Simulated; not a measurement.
# Cu2Re4O8, a composed functional: a self-consistent calculation at fixed positions

Program: an electronic-structure code (development build), plane waves with its own PAW datasets. The cell is a known structure type with other elements put in, at an estimated volume. It was generated, and needn't be a real material.

## Input

Lengths are in Å, energies in eV and positions fractional. Keys for the starting density, mixing and convergence are left out.

```yaml
crystal:
  lattice:
    - [0.0, 4.074824, 4.074824]
    - [4.074824, 0.0, 4.074824]
    - [4.074824, 4.074824, 0.0]
  atoms:
    - { symbol: Cu, position: [0.0, 0.0, 0.0] }
    - { symbol: Cu, position: [0.25, 0.25, 0.25] }
    - { symbol: Re, position: [0.625, 0.625, 0.625] }
    - { symbol: Re, position: [0.125, 0.625, 0.625] }
    - { symbol: Re, position: [0.625, 0.625, 0.125] }
    - { symbol: Re, position: [0.625, 0.125, 0.625] }
    - { symbol: O, position: [0.375, 0.375, 0.375] }
    - { symbol: O, position: [0.375, 0.875, 0.875] }
    - { symbol: O, position: [0.375, 0.375, 0.875] }
    - { symbol: O, position: [0.875, 0.375, 0.875] }
    - { symbol: O, position: [0.875, 0.375, 0.375] }
    - { symbol: O, position: [0.875, 0.875, 0.875] }
    - { symbol: O, position: [0.375, 0.875, 0.375] }
    - { symbol: O, position: [0.875, 0.875, 0.375] }
kpoints:
  mp_grid: { grid: [4, 4, 4], shift: [0.0, 0.0, 0.0] }
magnetization:
  spin_polarized: false
scf:
  occupations: { method: fermi_dirac }
  lower_state_search: "off"
hamiltonian:
  pseudopotentials: { kind: paw }
  xc: { exchange: { b88: 0.31, rpw86: 0.69 }, correlation: vwn5 }
basis:
  ecutwfc: 420
```

## Result

- Free energy: -62059.4671 eV per cell, -4432.8191 eV per atom (its zero depends on the PAW datasets)
- Energy extrapolated to zero smearing: -62059.3467 eV per cell
- Valence electrons: 146
- k-points at the start of the run: 8
- Spin: not polarised

Electrons near each atom are the smooth valence density's integral over a sphere (radii in Å: Cu 1.40, Re 1.40, O 0.95). The spheres may overlap, only waves up to 11 Å⁻¹ are summed, and the values aren't ionic charges.

| Atom | Electrons |
|---|---|
| Cu 1 | 20.76 |
| Cu 2 | 20.76 |
| Re 3 | 14.33 |
| Re 4 | 14.33 |
| Re 5 | 14.33 |
| Re 6 | 14.33 |
| O 7 | 5.96 |
| O 8 | 5.96 |
| O 9 | 5.96 |
| O 10 | 5.96 |
| O 11 | 5.96 |
| O 12 | 5.96 |
| O 13 | 5.96 |
| O 14 | 5.96 |

Long-wave Fourier components of the smooth valence density, as its integral over the cell times exp(-iG·r), in electrons:

| h k l | d, Å | Re | Im |
|---|---|---|---|
| 0 0 1 | 4.705 | 0.72 | -0.72 |
| 0 1 0 | 4.705 | 0.72 | -0.72 |
| 1 0 0 | 4.705 | 0.72 | -0.72 |
| 1 1 1 | 4.705 | 0.72 | 0.72 |
| 0 1 -1 | 2.881 | 28.7 | 0.00 |
| 1 0 -1 | 2.881 | 28.7 | 0.00 |
| 1 1 2 | 2.881 | 28.7 | 0.00 |
| 1 2 1 | 2.881 | 28.7 | 0.00 |
| 1 -1 0 | 2.881 | 28.7 | 0.00 |
| 2 1 1 | 2.881 | 28.7 | 0.00 |
| 0 1 2 | 2.457 | 22.3 | 22.3 |
| 0 2 1 | 2.457 | 22.3 | 22.3 |
| 1 0 2 | 2.457 | 22.3 | 22.3 |
| 1 1 -1 | 2.457 | 22.3 | -22.3 |

This state isn't known to be the ground state.
